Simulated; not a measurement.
# Pt4P8, r2SCAN: a self-consistent calculation at fixed positions

Program: an electronic-structure code (development build), plane waves with its own PAW datasets. The cell matches entry 9015002 of the Crystallography Open Database, at 1.003 times its volume per atom.

## Input

Lengths are in Å, energies in eV and positions fractional. Keys for the starting density, mixing and convergence are left out.

```yaml
crystal:
  lattice:
    - [5.701328, 0.0, 0.0]
    - [0.0, 5.701328, 0.0]
    - [0.0, 0.0, 5.701328]
  atoms:
    - { symbol: Pt, position: [0.0, 0.0, 0.0] }
    - { symbol: Pt, position: [0.5, 0.0, 0.5] }
    - { symbol: Pt, position: [0.5, 0.5, 0.0] }
    - { symbol: Pt, position: [0.0, 0.5, 0.5] }
    - { symbol: P, position: [0.394, 0.394, 0.394] }
    - { symbol: P, position: [0.106, 0.606, 0.894] }
    - { symbol: P, position: [0.894, 0.106, 0.606] }
    - { symbol: P, position: [0.606, 0.894, 0.106] }
    - { symbol: P, position: [0.606, 0.606, 0.606] }
    - { symbol: P, position: [0.894, 0.394, 0.106] }
    - { symbol: P, position: [0.106, 0.894, 0.394] }
    - { symbol: P, position: [0.394, 0.106, 0.894] }
kpoints:
  mp_grid: { grid: [3, 3, 3], shift: [0.0, 0.0, 0.0] }
magnetization:
  spin_polarized: false
scf:
  occupations: { method: tetrahedron }
  lower_state_search: "off"
hamiltonian:
  pseudopotentials: { kind: paw }
  xc: r2scan
basis:
  ecutwfc: 500
```

## Result

- Free energy: -56229.7911 eV per cell, -4685.8159 eV per atom (its zero depends on the PAW datasets)
- Valence electrons: 112
- k-points at the start of the run: 4
- Spin: not polarised

Electrons near each atom are the smooth valence density's integral over a sphere (radii in Å: Pt 1.40, P 1.39). The spheres may overlap, only waves up to 11 Å⁻¹ are summed, and the values aren't ionic charges.

| Atom | Electrons |
|---|---|
| Pt 1 | 17.42 |
| Pt 2 | 17.42 |
| Pt 3 | 17.42 |
| Pt 4 | 17.42 |
| P 5 | 5.05 |
| P 6 | 5.05 |
| P 7 | 5.05 |
| P 8 | 5.05 |
| P 9 | 5.05 |
| P 10 | 5.05 |
| P 11 | 5.05 |
| P 12 | 5.05 |

Long-wave Fourier components of the smooth valence density, as the integral over the cell of the density times exp(-iG·r), in electrons:

| h k l | d, Å | Re | Im |
|---|---|---|---|
| 1 1 1 | 3.292 | 38.7 | 0.00 |
| 1 1 -1 | 3.292 | 38.7 | 0.00 |
| 1 -1 1 | 3.292 | 38.7 | 0.00 |
| 1 -1 -1 | 3.292 | 38.7 | 0.00 |
| 0 0 2 | 2.851 | 44.4 | 0.00 |
| 0 2 0 | 2.851 | 44.4 | 0.00 |
| 2 0 0 | 2.851 | 44.4 | 0.00 |
| 0 2 1 | 2.550 | 5.35 | 0.00 |
| 0 2 -1 | 2.550 | -5.35 | 0.00 |
| 1 0 2 | 2.550 | 5.35 | 0.00 |
| 1 0 -2 | 2.550 | -5.35 | 0.00 |
| 2 1 0 | 2.550 | 5.35 | 0.00 |
| 2 -1 0 | 2.550 | -5.35 | 0.00 |
| 1 2 1 | 2.328 | -3.04 | 0.00 |

This state isn't known to be the ground state.
